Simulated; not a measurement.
# Be7Pd7, r2SCAN: a self-consistent calculation at fixed positions

Program: an electronic-structure code (development build), plane waves with its own PAW datasets. The cell is a slab in vacuum. It was generated, and needn't be a real material.

## Input

Lengths are in Å, energies in eV and positions fractional. Keys for the starting density, mixing and convergence are left out.

```yaml
crystal:
  lattice:
    - [2.838792, 0.0, 0.0]
    - [0.028559, 2.688451, 0.0]
    - [0.0, 0.0, 35.19653937]
  atoms:
    - { symbol: Be, position: [0.054214, 0.002652, 0.24150102] }
    - { symbol: Be, position: [0.09026, 0.089244, 0.32115431] }
    - { symbol: Be, position: [0.009223, 0.956559, 0.39280455] }
    - { symbol: Be, position: [0.072123, 0.928453, 0.48529906] }
    - { symbol: Be, position: [0.128002, 0.010083, 0.55730554] }
    - { symbol: Be, position: [0.171763, 0.876519, 0.63582343] }
    - { symbol: Be, position: [0.16095, 0.910691, 0.72075975] }
    - { symbol: Pd, position: [0.553825, 0.577824, 0.27963422] }
    - { symbol: Pd, position: [0.498231, 0.47848, 0.35576024] }
    - { symbol: Pd, position: [0.536731, 0.474536, 0.44625684] }
    - { symbol: Pd, position: [0.601818, 0.510564, 0.51698753] }
    - { symbol: Pd, position: [0.592029, 0.540157, 0.60160182] }
    - { symbol: Pd, position: [0.627351, 0.464717, 0.67640994] }
    - { symbol: Pd, position: [0.661523, 0.381334, 0.75849899] }
kpoints:
  mp_grid: { grid: [6, 7, 1], shift: [0.0, 0.5, 0.0] }
magnetization:
  spin_polarized: false
scf:
  occupations: { method: fermi_dirac, width: 0.0293 }
  lower_state_search: "off"
hamiltonian:
  pseudopotentials: { kind: paw }
  xc: r2scan
efield:
  axis: 3
  dipole_correction: true
  amplitude: 0.058
basis:
  ecutwfc: 500
```

## Result

- Free energy: -49556.8188 eV per cell, -3539.7728 eV per atom (its zero depends on the PAW datasets)
- Energy extrapolated to zero smearing: -49556.8102 eV per cell
- Valence electrons: 140
- k-points at the start of the run: 22
- Spin: not polarised

Electrons near each atom are the smooth valence density's integral over a sphere (radii in Å: Be 1.31, Pd 1.40). The spheres may overlap, only waves up to 11 Å⁻¹ are summed, and the values aren't ionic charges.

| Atom | Electrons |
|---|---|
| Be 1 | 1.82 |
| Be 2 | 2.78 |
| Be 3 | 2.07 |
| Be 4 | 2.86 |
| Be 5 | 2.17 |
| Be 6 | 3.03 |
| Be 7 | 2.21 |
| Pd 8 | 17.70 |
| Pd 9 | 17.89 |
| Pd 10 | 17.59 |
| Pd 11 | 17.93 |
| Pd 12 | 17.82 |
| Pd 13 | 17.65 |
| Pd 14 | 17.40 |

Long-wave Fourier components of the smooth valence density, as its integral over the cell times exp(-iG·r), in electrons:

| h k l | d, Å | Re | Im |
|---|---|---|---|
| 0 0 1 | 35.197 | -78.4 | 7.83 |
| 0 0 2 | 17.598 | -14.2 | 1.43 |
| 0 0 3 | 11.732 | 21.8 | -4.52 |
| 0 0 4 | 8.799 | 15.7 | -6.63 |
| 0 0 5 | 7.039 | -14.9 | 2.48 |
| 0 0 6 | 5.866 | -3.82 | 15.3 |
| 0 0 7 | 5.028 | -4.54 | -10.7 |
| 0 0 8 | 4.400 | 14.0 | -6.48 |
| 0 0 9 | 3.911 | 1.80 | -3.84 |
| 0 0 10 | 3.520 | -12.5 | 19.7 |
| 0 0 11 | 3.200 | -0.08 | 11.5 |
| 0 0 12 | 2.933 | 7.91 | -63.0 |
| 1 0 0 | 2.839 | -62.0 | 34.4 |
| 1 0 1 | 2.829 | 20.9 | -13.6 |

This state isn't known to be the ground state.
